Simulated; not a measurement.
# H6Cs2Be2, a composed functional: a self-consistent calculation at fixed positions

Program: an electronic-structure code (development build), plane waves with its own PAW datasets. The cell is strained, with displaced atoms. It was generated, and needn't be a real material.

## Input

Lengths are in Å, energies in eV and positions fractional. Keys for the starting density, mixing and convergence are left out.

```yaml
crystal:
  lattice:
    - [5.034922, 0.035622, 0.00136]
    - [0.041486, 5.925691, -0.053075]
    - [-2.388938, -0.08364, 7.527221]
  atoms:
    - { symbol: H, position: [0.907117, 0.264033, 0.639509] }
    - { symbol: H, position: [0.116666, 0.742072, 0.359743] }
    - { symbol: Cs, position: [0.148069, 0.756181, 0.755341] }
    - { symbol: Cs, position: [0.820786, 0.265458, 0.226311] }
    - { symbol: H, position: [0.676752, 0.456969, 0.807782] }
    - { symbol: H, position: [0.331543, 0.942398, 0.187045] }
    - { symbol: H, position: [0.304546, 0.55796, 0.164584] }
    - { symbol: H, position: [0.708246, 0.070413, 0.823707] }
    - { symbol: Be, position: [0.75119, 0.226266, 0.756114] }
    - { symbol: Be, position: [0.227924, 0.741612, 0.239949] }
kpoints:
  mp_grid: { grid: [4, 3, 3], shift: [0.0, 0.0, 0.0] }
magnetization:
  spin_polarized: false
scf:
  occupations: { method: fermi_dirac }
  lower_state_search: "off"
hamiltonian:
  pseudopotentials: { kind: paw }
  xc:
    exchange: { pbe: { weight: 1.0, kappa: 1.164, mu: 0.2369 } }
    correlation: { pbe: { weight: 1.0, beta: 0.0862 } }
basis:
  ecutwfc: 420
```

## Result

- Free energy: -11655.9679 eV per cell, -1165.5968 eV per atom (its zero depends on the PAW datasets)
- Energy extrapolated to zero smearing: -11655.9679 eV per cell
- Valence electrons: 28
- k-points at the start of the run: 19
- Spin: not polarised

Electrons near each atom are the smooth valence density's integral over a sphere (radii in Å: H 0.66, Cs 1.40, Be 1.31). The spheres may overlap, only waves up to 11 Å⁻¹ are summed, and the values aren't ionic charges.

| Atom | Electrons |
|---|---|
| H 1 | 0.71 |
| H 2 | 0.77 |
| Cs 3 | 6.70 |
| Cs 4 | 6.70 |
| H 5 | 0.68 |
| H 6 | 0.70 |
| H 7 | 0.73 |
| H 8 | 0.83 |
| Be 9 | 2.50 |
| Be 10 | 2.51 |

Long-wave Fourier components of the smooth valence density, as its integral over the cell times exp(-iG·r), in electrons:

| h k l | d, Å | Re | Im |
|---|---|---|---|
| 0 0 1 | 7.527 | 1.95 | 0.12 |
| 0 1 0 | 5.925 | -0.47 | 0.05 |
| 1 0 0 | 4.799 | 6.00 | 0.47 |
| 1 0 -1 | 4.749 | -4.02 | -0.41 |
| 0 1 -1 | 4.696 | 5.79 | -1.35 |
| 0 1 1 | 4.616 | -5.79 | 0.18 |
| 0 0 2 | 3.764 | -13.1 | -1.10 |
| 1 1 0 | 3.744 | 11.4 | 0.40 |
| 1 1 -1 | 3.741 | 4.48 | -0.18 |
| 1 -1 0 | 3.715 | -11.5 | -0.94 |
| 1 -1 -1 | 3.671 | -3.78 | -0.74 |
| 1 0 1 | 3.585 | -0.03 | 1.17 |
| 1 0 -2 | 3.523 | -3.13 | -0.08 |
| 0 1 -2 | 3.203 | 1.93 | -0.53 |

This state isn't known to be the ground state.
